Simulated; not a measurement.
# S2CuSc, r2SCAN: a self-consistent calculation at fixed positions

Program: an electronic-structure code (development build), plane waves with its own PAW datasets. The cell is a slab in vacuum. It was generated, and needn't be a real material.

## Input

Lengths are in Å, energies in eV and positions fractional. Keys for the starting density, mixing and convergence are left out.

```yaml
crystal:
  lattice:
    - [5.884529, 0.0, 0.0]
    - [0.224147, 3.708945, 0.0]
    - [0.0, 0.0, 19.2880381]
  atoms:
    - { symbol: S, position: [0.792848, 0.077423, 0.55931236] }
    - { symbol: S, position: [0.228404, 0.572012, 0.50601035] }
    - { symbol: Cu, position: [0.428419, 0.030418, 0.55483984] }
    - { symbol: Sc, position: [0.970183, 0.080278, 0.44068764] }
kpoints:
  mp_grid: { grid: [3, 5, 1], shift: [0.0, 0.0, 0.0] }
magnetization:
  spin_polarized: false
scf:
  occupations: { method: fermi_dirac }
  lower_state_search: "off"
hamiltonian:
  pseudopotentials: { kind: paw }
  xc: r2scan
efield:
  axis: 3
  dipole_correction: true
  amplitude: -0.28
basis:
  ecutwfc: 500
```

## Result

- Free energy: -10583.7840 eV per cell, -2645.9460 eV per atom (its zero depends on the PAW datasets)
- Energy extrapolated to zero smearing: -10583.7269 eV per cell
- Valence electrons: 42
- k-points at the start of the run: 8
- Spin: not polarised

Electrons near each atom are the smooth valence density's integral over a sphere (radii in Å: S 1.32, Cu 1.40, Sc 1.40). The spheres may overlap, only waves up to 11 Å⁻¹ are summed, and the values aren't ionic charges.

| Atom | Electrons |
|---|---|
| S 1 | 5.25 |
| S 2 | 5.29 |
| Cu 3 | 18.47 |
| Sc 4 | 9.30 |

Long-wave Fourier components of the smooth valence density, as its integral over the cell times exp(-iG·r), in electrons:

| h k l | d, Å | Re | Im |
|---|---|---|---|
| 0 0 1 | 19.288 | -39.2 | 4.95 |
| 0 0 2 | 9.644 | 31.4 | -9.19 |
| 0 0 3 | 6.429 | -20.6 | 12.1 |
| 1 0 0 | 5.874 | -4.94 | -5.99 |
| 1 0 1 | 5.619 | 6.29 | -1.89 |
| 1 0 -1 | 5.619 | 3.24 | 13.8 |
| 1 0 2 | 5.017 | -7.14 | 8.59 |
| 1 0 -2 | 5.017 | -1.22 | -20.2 |
| 0 0 4 | 4.822 | 8.95 | -13.2 |
| 1 0 3 | 4.337 | 7.28 | -13.3 |
| 1 0 -3 | 4.337 | -1.08 | 23.9 |
| 0 0 5 | 3.858 | 1.67 | 12.7 |
| 1 0 4 | 3.727 | -6.56 | 15.8 |
| 1 0 -4 | 3.727 | 3.49 | -24.4 |

This state isn't known to be the ground state.
